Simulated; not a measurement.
# Pd4Pb2Sc4, PBE with spin-orbit coupling: a self-consistent calculation at fixed positions

Program: an electronic-structure code (development build), plane waves with its own PAW datasets. The cell is a known structure type with other elements put in, then strained and with its atoms displaced. It was generated, and needn't be a real material.

## Input

Lengths are in Å, energies in eV and positions fractional. Keys for the starting density, mixing and convergence are left out.

```yaml
crystal:
  lattice:
    - [7.244606, -0.016545, -0.000735]
    - [-0.016545, 7.107002, 0.033146]
    - [-0.000364, 0.016399, 3.543266]
  atoms:
    - { symbol: Pd, position: [0.443598, 0.89354, 0.993205] }
    - { symbol: Pd, position: [0.121728, 0.423527, 0.032983] }
    - { symbol: Pd, position: [0.630566, 0.154421, 0.967599] }
    - { symbol: Pd, position: [0.856036, 0.649401, 0.010977] }
    - { symbol: Pb, position: [0.012993, 0.975866, 0.989188] }
    - { symbol: Pb, position: [0.538946, 0.483488, 0.035652] }
    - { symbol: Sc, position: [0.184027, 0.664598, 0.513768] }
    - { symbol: Sc, position: [0.363694, 0.213912, 0.519953] }
    - { symbol: Sc, position: [0.846451, 0.34928, 0.511482] }
    - { symbol: Sc, position: [0.70425, 0.819255, 0.523136] }
kpoints:
  mp_grid: { grid: [3, 3, 5], shift: [0.0, 0.5, 0.5] }
magnetization:
  noncollinear: true
  spin_orbit: true
scf:
  occupations: { method: fermi_dirac }
hamiltonian:
  pseudopotentials: { kind: paw_fr }
  xc: pbe
basis:
  ecutwfc: 420
```

## Result

- Free energy: -60336.7542 eV per cell, -6033.6754 eV per atom (its zero depends on the PAW datasets)
- Energy extrapolated to zero smearing: -60336.6706 eV per cell
- Valence electrons: 144
- k-points at the start of the run: 23
- Spin: spinor wavefunctions, with every site's spin moment under 0.01 μB

Electrons near each atom are the smooth valence density's integral over a sphere (radii in Å: Pd 1.40, Pb 1.40, Sc 1.40). The spheres may overlap, only waves up to 11 Å⁻¹ are summed, and the values aren't ionic charges.

| Atom | Electrons |
|---|---|
| Pd 1 | 17.57 |
| Pd 2 | 17.60 |
| Pd 3 | 17.83 |
| Pd 4 | 17.87 |
| Pb 5 | 12.24 |
| Pb 6 | 12.48 |
| Sc 7 | 9.71 |
| Sc 8 | 9.66 |
| Sc 9 | 9.73 |
| Sc 10 | 9.97 |

Long-wave Fourier components of the smooth valence density, as its integral over the cell times exp(-iG·r), in electrons:

| h k l | d, Å | Re | Im |
|---|---|---|---|
| 1 0 0 | 7.245 | -4.01 | 11.0 |
| 0 1 0 | 7.107 | -6.55 | 2.71 |
| 1 -1 0 | 5.085 | -15.3 | -4.45 |
| 1 1 0 | 5.062 | -21.3 | 10.2 |
| 2 0 0 | 3.622 | 8.67 | -5.95 |
| 0 2 0 | 3.553 | 2.05 | 6.15 |
| 0 0 1 | 3.543 | 40.5 | 1.37 |
| 2 -1 0 | 3.233 | 21.6 | 6.30 |
| 2 1 0 | 3.221 | -1.46 | 2.62 |
| 1 -2 0 | 3.196 | -4.84 | -8.32 |
| 1 2 0 | 3.184 | 16.6 | -10.2 |
| 1 0 -1 | 3.183 | -0.92 | 8.85 |
| 0 1 1 | 3.183 | 2.50 | 9.41 |
| 1 0 1 | 3.183 | -5.75 | 3.72 |

This state isn't known to be the ground state.
